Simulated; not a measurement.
# Cr4Sn8, a composed functional: a self-consistent calculation at fixed positions

Program: an electronic-structure code (development build), plane waves with its own PAW datasets. The cell matches entry 1528217 of the Crystallography Open Database, at 0.972 times its volume per atom.

## Input

Lengths are in Å, energies in eV and positions fractional. Keys for the starting density, mixing and convergence are left out.

```yaml
crystal:
  lattice:
    - [0.0, 2.68280957, 9.11075593]
    - [4.67523026, 0.0, 9.11075593]
    - [4.67523026, 2.68280957, 0.0]
  atoms:
    - { symbol: Cr, position: [0.87296, 0.87296, 0.12704] }
    - { symbol: Cr, position: [0.12704, 0.12704, 0.87296] }
    - { symbol: Cr, position: [0.37704, 0.37704, 0.12296] }
    - { symbol: Cr, position: [0.12296, 0.12296, 0.37704] }
    - { symbol: Sn, position: [0.58141, 0.58141, 0.41859] }
    - { symbol: Sn, position: [0.41859, 0.41859, 0.58141] }
    - { symbol: Sn, position: [0.66859, 0.66859, 0.83141] }
    - { symbol: Sn, position: [0.83141, 0.83141, 0.66859] }
    - { symbol: Sn, position: [0.83537, 0.16463, 0.16463] }
    - { symbol: Sn, position: [0.16463, 0.83537, 0.83537] }
    - { symbol: Sn, position: [0.41463, 0.08537, 0.08537] }
    - { symbol: Sn, position: [0.08537, 0.41463, 0.41463] }
kpoints:
  mp_grid: { grid: [4, 4, 4], shift: [0.0, 0.0, 0.0] }
magnetization:
  spin_polarized: false
scf:
  occupations: { method: fermi_dirac, width: 0.1151 }
  lower_state_search: "off"
hamiltonian:
  pseudopotentials: { kind: paw }
  xc: { exchange: rpbe, correlation: lda }
basis:
  ecutwfc: 420
```

## Result

- Free energy: -62342.0702 eV per cell, -5195.1725 eV per atom (its zero depends on the PAW datasets)
- Energy extrapolated to zero smearing: -62341.8554 eV per cell
- Valence electrons: 168
- k-points at the start of the run: 18
- Spin: not polarised

Electrons near each atom are the smooth valence density's integral over a sphere (radii in Å: Cr 1.40, Sn 1.40). The spheres may overlap, only waves up to 11 Å⁻¹ are summed, and the values aren't ionic charges.

| Atom | Electrons |
|---|---|
| Cr 1 | 13.51 |
| Cr 2 | 13.51 |
| Cr 3 | 13.51 |
| Cr 4 | 13.51 |
| Sn 5 | 12.39 |
| Sn 6 | 12.39 |
| Sn 7 | 12.39 |
| Sn 8 | 12.39 |
| Sn 9 | 12.40 |
| Sn 10 | 12.40 |
| Sn 11 | 12.40 |
| Sn 12 | 12.40 |

Long-wave Fourier components of the smooth valence density, as its integral over the cell times exp(-iG·r), in electrons:

| h k l | d, Å | Re | Im |
|---|---|---|---|
| 2 2 0 | 4.555 | -23.2 | 0.00 |
| 0 0 1 | 4.509 | 8.47 | -8.47 |
| 0 1 0 | 4.509 | 8.47 | -8.47 |
| 1 0 0 | 4.509 | 8.47 | -8.47 |
| 1 1 1 | 4.509 | 8.47 | 8.47 |
| 1 2 1 | 4.160 | 0.68 | 0.00 |
| 1 0 -1 | 4.160 | 0.68 | 0.00 |
| 1 1 -1 | 3.694 | -6.64 | 6.64 |
| 1 2 0 | 3.694 | -6.64 | -6.64 |
| 2 1 0 | 3.694 | -6.64 | -6.64 |
| 2 2 1 | 3.694 | -6.64 | 6.64 |
| 3 2 0 | 2.869 | 9.08 | -9.08 |
| 3 3 1 | 2.869 | 9.08 | 9.08 |
| 2 2 -1 | 2.869 | 9.08 | 9.08 |

This state isn't known to be the ground state.
